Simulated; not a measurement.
# P2Eu2Au2, PBE +U: a self-consistent calculation at fixed positions

Program: an electronic-structure code (development build), plane waves with its own PAW datasets. The cell is strained, with displaced atoms. It was generated, and needn't be a real material.

## Input

Lengths are in Å, energies in eV and positions fractional. Keys for the starting density, mixing and convergence are left out.

```yaml
crystal:
  lattice:
    - [4.357342, -0.058131, 0.017333]
    - [-2.229014, 3.785683, 0.02089]
    - [0.033188, 0.065346, 8.350036]
  atoms:
    - { symbol: P, position: [0.334567, 0.676794, 0.247262] }
    - { symbol: P, position: [0.678705, 0.33311, 0.742032] }
    - { symbol: Eu, position: [0.009436, 0.00586, 0.99997] }
    - { symbol: Eu, position: [0.035431, 0.032789, 0.501678] }
    - { symbol: Au, position: [0.32301, 0.662669, 0.745384] }
    - { symbol: Au, position: [0.655424, 0.335617, 0.243996] }
kpoints:
  mp_grid: { grid: [5, 5, 2], shift: [0.5, 0.0, 0.5] }
magnetization:
  spin_polarized: true
scf:
  occupations: { method: fermi_dirac, width: 0.0875 }
hamiltonian:
  pseudopotentials: { kind: paw }
  xc: pbe
  hubbard:
    projectors: all-electron-ortho-atomic
    sites: [{ species: Eu, l: f, u: 7.19, j: 0.48 }]
basis:
  ecutwfc: 420
```

## Result

- Free energy: -45347.9410 eV per cell, -7557.9902 eV per atom (its zero depends on the PAW datasets)
- Energy extrapolated to zero smearing: -45347.9308 eV per cell
- Valence electrons: 82
- k-points at the start of the run: 25
- Spin: collinear
- Total spin moment of the cell: about 14.0 μB

Electrons near each atom are the smooth valence density's integral over a sphere (radii in Å: P 1.39, Eu 1.40, Au 1.40). The spheres may overlap, only waves up to 11 Å⁻¹ are summed, and the values aren't ionic charges. The spin moments are the program's own, from other spheres that don't overlap.

| Atom | Electrons | Spin moment, μB |
|---|---|---|
| P 1 | 4.59 | -0.05 |
| P 2 | 4.62 | -0.04 |
| Eu 3 | 14.85 | 6.92 |
| Eu 4 | 14.86 | 6.92 |
| Au 5 | 18.00 | -0.02 |
| Au 6 | 17.99 | -0.02 |

Long-wave Fourier components of the smooth valence density, as its integral over the cell times exp(-iG·r), in electrons:

| h k l | d, Å | Re | Im |
|---|---|---|---|
| 0 0 1 | 8.349 | 0.01 | 0.16 |
| 0 0 2 | 4.175 | -10.5 | -2.62 |
| 1 -1 0 | 3.813 | 6.97 | -1.27 |
| 0 1 0 | 3.755 | 6.10 | -2.81 |
| 1 0 0 | 3.725 | 6.46 | -4.08 |
| 1 -1 -1 | 3.469 | 19.0 | 0.66 |
| 1 -1 1 | 3.467 | -19.0 | -2.06 |
| 0 1 1 | 3.445 | -18.0 | 1.09 |
| 1 0 1 | 3.421 | 18.5 | 4.18 |
| 0 1 -1 | 3.405 | 18.3 | 1.35 |
| 1 0 -1 | 3.383 | -18.1 | 0.56 |
| 1 -1 -2 | 2.816 | 31.0 | -0.35 |
| 0 1 2 | 2.814 | 30.8 | -1.55 |
| 1 -1 2 | 2.814 | 30.4 | 0.89 |

This state isn't known to be the ground state.
